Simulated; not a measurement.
# V2O8Mo, PBE with spin-orbit coupling: a self-consistent calculation at fixed positions

Program: an electronic-structure code (development build), plane waves with its own PAW datasets. The cell is strained, with displaced atoms. It was generated, and needn't be a real material.

## Input

Lengths are in Å, energies in eV and positions fractional. Keys for the starting density, mixing and convergence are left out.

```yaml
crystal:
  lattice:
    - [-0.005155, 3.643235, 0.001008]
    - [9.772729, -1.835431, 0.008399]
    - [-0.003791, -0.00115, -4.157346]
  atoms:
    - { symbol: V, position: [0.179294, 0.369739, 0.020063] }
    - { symbol: V, position: [0.790289, 0.627994, 0.026687] }
    - { symbol: O, position: [0.203483, 0.374822, 0.48608] }
    - { symbol: O, position: [0.806247, 0.62282, 0.484544] }
    - { symbol: O, position: [0.091375, 0.190523, 0.897532] }
    - { symbol: O, position: [0.913578, 0.807091, 0.918016] }
    - { symbol: Mo, position: [0.979762, 0.00222, 0.014014] }
    - { symbol: O, position: [0.68018, 0.400679, 0.880725] }
    - { symbol: O, position: [0.307046, 0.604175, 0.879993] }
    - { symbol: O, position: [0.002286, 0.99824, 0.453497] }
    - { symbol: O, position: [0.487765, 0.996228, 0.088488] }
kpoints:
  mp_grid: { grid: [5, 2, 4], shift: [0.0, 0.0, 0.0] }
magnetization:
  noncollinear: true
  spin_orbit: true
scf:
  occupations: { method: methfessel_paxton, width: 0.0248 }
hamiltonian:
  pseudopotentials: { kind: paw_fr }
  xc: pbe
basis:
  ecutwfc: 420
```

## Result

- Free energy: -15320.3726 eV per cell, -1392.7611 eV per atom (its zero depends on the PAW datasets)
- Energy extrapolated to zero smearing: -15320.3725 eV per cell
- Valence electrons: 88
- k-points at the start of the run: 22
- Spin: spinor wavefunctions, with every site's spin moment under 0.01 μB

Electrons near each atom are the smooth valence density's integral over a sphere (radii in Å: V 1.40, O 0.95, Mo 1.40). The spheres may overlap, only waves up to 11 Å⁻¹ are summed, and the values aren't ionic charges.

| Atom | Electrons |
|---|---|
| V 1 | 12.85 |
| V 2 | 13.00 |
| O 3 | 5.44 |
| O 4 | 5.45 |
| O 5 | 5.69 |
| O 6 | 5.67 |
| Mo 7 | 13.73 |
| O 8 | 5.61 |
| O 9 | 5.61 |
| O 10 | 5.63 |
| O 11 | 5.82 |

Long-wave Fourier components of the smooth valence density, as its integral over the cell times exp(-iG·r), in electrons:

| h k l | d, Å | Re | Im |
|---|---|---|---|
| 0 1 0 | 9.770 | -5.74 | 0.04 |
| 0 2 0 | 4.885 | 15.4 | -0.14 |
| 0 0 1 | 4.157 | 34.0 | 3.68 |
| 0 1 -1 | 3.828 | -0.73 | 6.15 |
| 0 1 1 | 3.823 | 0.79 | -5.59 |
| 1 -1 0 | 3.583 | 26.4 | 1.08 |
| 1 0 0 | 3.580 | 22.3 | 0.90 |
| 0 3 0 | 3.257 | 31.6 | 0.22 |
| 1 -2 0 | 3.183 | -12.4 | 0.59 |
| 1 1 0 | 3.176 | -9.52 | -0.77 |
| 0 2 -1 | 3.169 | 2.36 | 6.32 |
| 0 2 1 | 3.163 | 2.72 | -6.34 |
| 1 -1 -1 | 2.715 | 6.73 | 0.03 |
| 1 -1 1 | 2.714 | 5.87 | 2.46 |

This state isn't known to be the ground state.
